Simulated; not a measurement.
# Pb2I2F2, a composed functional: a self-consistent calculation at fixed positions

Program: an electronic-structure code (development build), plane waves with its own PAW datasets. The cell is disordered. It was generated, and needn't be a real material.

## Input

Lengths are in Å, energies in eV and positions fractional. Keys for the starting density, mixing and convergence are left out.

```yaml
crystal:
  lattice:
    - [6.230793, 0.596238, -0.178565]
    - [1.048931, 6.523502, 0.054435]
    - [0.566873, -0.250439, 4.120939]
  atoms:
    - { symbol: Pb, position: [0.610875, 0.153002, 0.470599] }
    - { symbol: Pb, position: [0.570352, 0.700662, 0.886385] }
    - { symbol: I, position: [0.143022, 0.095813, 0.197948] }
    - { symbol: I, position: [0.004887, 0.649533, 0.321517] }
    - { symbol: F, position: [0.916789, 0.341215, 0.766435] }
    - { symbol: F, position: [0.371588, 0.378698, 0.013765] }
kpoints:
  mp_grid: { grid: [3, 3, 4], shift: [0.0, 0.0, 0.0] }
magnetization:
  spin_polarized: false
scf:
  occupations: { method: fermi_dirac }
  lower_state_search: "off"
hamiltonian:
  pseudopotentials: { kind: paw }
  xc: { exchange: r2scan, correlation: pbesol }
basis:
  ecutwfc: 500
```

## Result

- Free energy: -40567.6081 eV per cell, -6761.2680 eV per atom (its zero depends on the PAW datasets)
- Energy extrapolated to zero smearing: -40567.5693 eV per cell
- Valence electrons: 76
- k-points at the start of the run: 19
- Spin: not polarised

Electrons near each atom are the smooth valence density's integral over a sphere (radii in Å: Pb 1.40, I 1.40, F 0.96). The spheres may overlap, only waves up to 11 Å⁻¹ are summed, and the values aren't ionic charges.

| Atom | Electrons |
|---|---|
| Pb 1 | 11.70 |
| Pb 2 | 11.74 |
| I 3 | 15.02 |
| I 4 | 15.00 |
| F 5 | 6.67 |
| F 6 | 6.66 |

Long-wave Fourier components of the smooth valence density, as its integral over the cell times exp(-iG·r), in electrons:

| h k l | d, Å | Re | Im |
|---|---|---|---|
| 0 1 0 | 6.384 | -1.89 | -5.15 |
| 1 0 0 | 6.022 | 5.97 | -1.17 |
| 1 1 0 | 5.078 | -7.72 | -2.45 |
| 0 0 1 | 4.139 | 3.29 | -13.0 |
| 1 -1 0 | 3.909 | 2.24 | -5.96 |
| 1 0 1 | 3.606 | -19.4 | -25.1 |
| 0 1 -1 | 3.567 | -5.76 | 10.9 |
| 0 1 1 | 3.386 | -5.10 | -5.97 |
| 1 1 1 | 3.289 | 12.3 | -12.5 |
| 1 0 -1 | 3.245 | 7.29 | 5.35 |
| 0 2 0 | 3.192 | -10.6 | -21.0 |
| 1 2 0 | 3.177 | 4.87 | -14.7 |
| 1 1 -1 | 3.133 | -9.00 | -19.0 |
| 2 1 0 | 3.040 | -7.68 | -6.14 |

This state isn't known to be the ground state.
